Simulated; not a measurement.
# H8Ru2Mg4, r2SCAN: a self-consistent calculation at fixed positions

Program: an electronic-structure code (development build), plane waves with its own PAW datasets. The cell matches entry 1539834 of the Crystallography Open Database, at 0.996 times its volume per atom.

## Input

Lengths are in Å, energies in eV and positions fractional. Keys for the starting density, mixing and convergence are left out.

```yaml
crystal:
  lattice:
    - [3.481304, 4.179962, 0.0]
    - [3.481304, -4.179962, 0.0]
    - [0.0, 0.0, -4.794221]
  atoms:
    - { symbol: H, position: [0.277, 0.723, 0.515] }
    - { symbol: H, position: [0.723, 0.277, 0.015] }
    - { symbol: H, position: [0.723, 0.277, 0.485] }
    - { symbol: H, position: [0.277, 0.723, 0.985] }
    - { symbol: Ru, position: [0.135, 0.865, 0.75] }
    - { symbol: Ru, position: [0.865, 0.135, 0.25] }
    - { symbol: H, position: [0.8779, 0.6541, 0.75] }
    - { symbol: H, position: [0.1221, 0.3459, 0.25] }
    - { symbol: H, position: [0.6541, 0.8779, 0.25] }
    - { symbol: H, position: [0.3459, 0.1221, 0.75] }
    - { symbol: Mg, position: [0.649, 0.931, 0.75] }
    - { symbol: Mg, position: [0.351, 0.069, 0.25] }
    - { symbol: Mg, position: [0.931, 0.649, 0.25] }
    - { symbol: Mg, position: [0.069, 0.351, 0.75] }
kpoints:
  mp_grid: { grid: [4, 4, 4], shift: [0.5, 0.5, 0.0] }
magnetization:
  spin_polarized: false
scf:
  occupations: { method: gaussian, width: 0.1058 }
  lower_state_search: "off"
hamiltonian:
  pseudopotentials: { kind: paw }
  xc: r2scan
basis:
  ecutwfc: 500
```

## Result

- Free energy: -19620.0793 eV per cell, -1401.4342 eV per atom (its zero depends on the PAW datasets)
- Energy extrapolated to zero smearing: -19620.0793 eV per cell
- Valence electrons: 80
- k-points at the start of the run: 18
- Spin: not polarised

Electrons near each atom are the smooth valence density's integral over a sphere (radii in Å: H 0.66, Ru 1.40, Mg 1.40). The spheres may overlap, only waves up to 11 Å⁻¹ are summed, and the values aren't ionic charges.

| Atom | Electrons |
|---|---|
| H 1 | 0.72 |
| H 2 | 0.72 |
| H 3 | 0.72 |
| H 4 | 0.72 |
| Ru 5 | 15.78 |
| Ru 6 | 15.78 |
| H 7 | 0.74 |
| H 8 | 0.74 |
| H 9 | 0.74 |
| H 10 | 0.74 |
| Mg 11 | 9.06 |
| Mg 12 | 9.06 |
| Mg 13 | 9.06 |
| Mg 14 | 9.06 |

Long-wave Fourier components of the smooth valence density, as the integral over the cell of the density times exp(-iG·r), in electrons:

| h k l | d, Å | Re | Im |
|---|---|---|---|
| 0 1 0 | 5.350 | 23.3 | 0.00 |
| 1 0 0 | 5.350 | 23.3 | 0.00 |
| 1 -1 0 | 4.180 | -12.2 | 0.00 |
| 0 1 1 | 3.570 | -11.4 | 0.00 |
| 0 1 -1 | 3.570 | 11.4 | 0.00 |
| 1 0 1 | 3.570 | 11.4 | 0.00 |
| 1 0 -1 | 3.570 | -11.4 | 0.00 |
| 1 1 0 | 3.481 | -4.38 | 0.00 |
| 1 -1 1 | 3.151 | -5.58 | 0.00 |
| 1 -1 -1 | 3.151 | 5.58 | 0.00 |
| 0 2 0 | 2.675 | -0.26 | 0.00 |
| 2 0 0 | 2.675 | -0.26 | 0.00 |
| 1 -2 0 | 2.587 | -18.4 | 0.00 |
| 2 -1 0 | 2.587 | -18.4 | 0.00 |

This state isn't known to be the ground state.
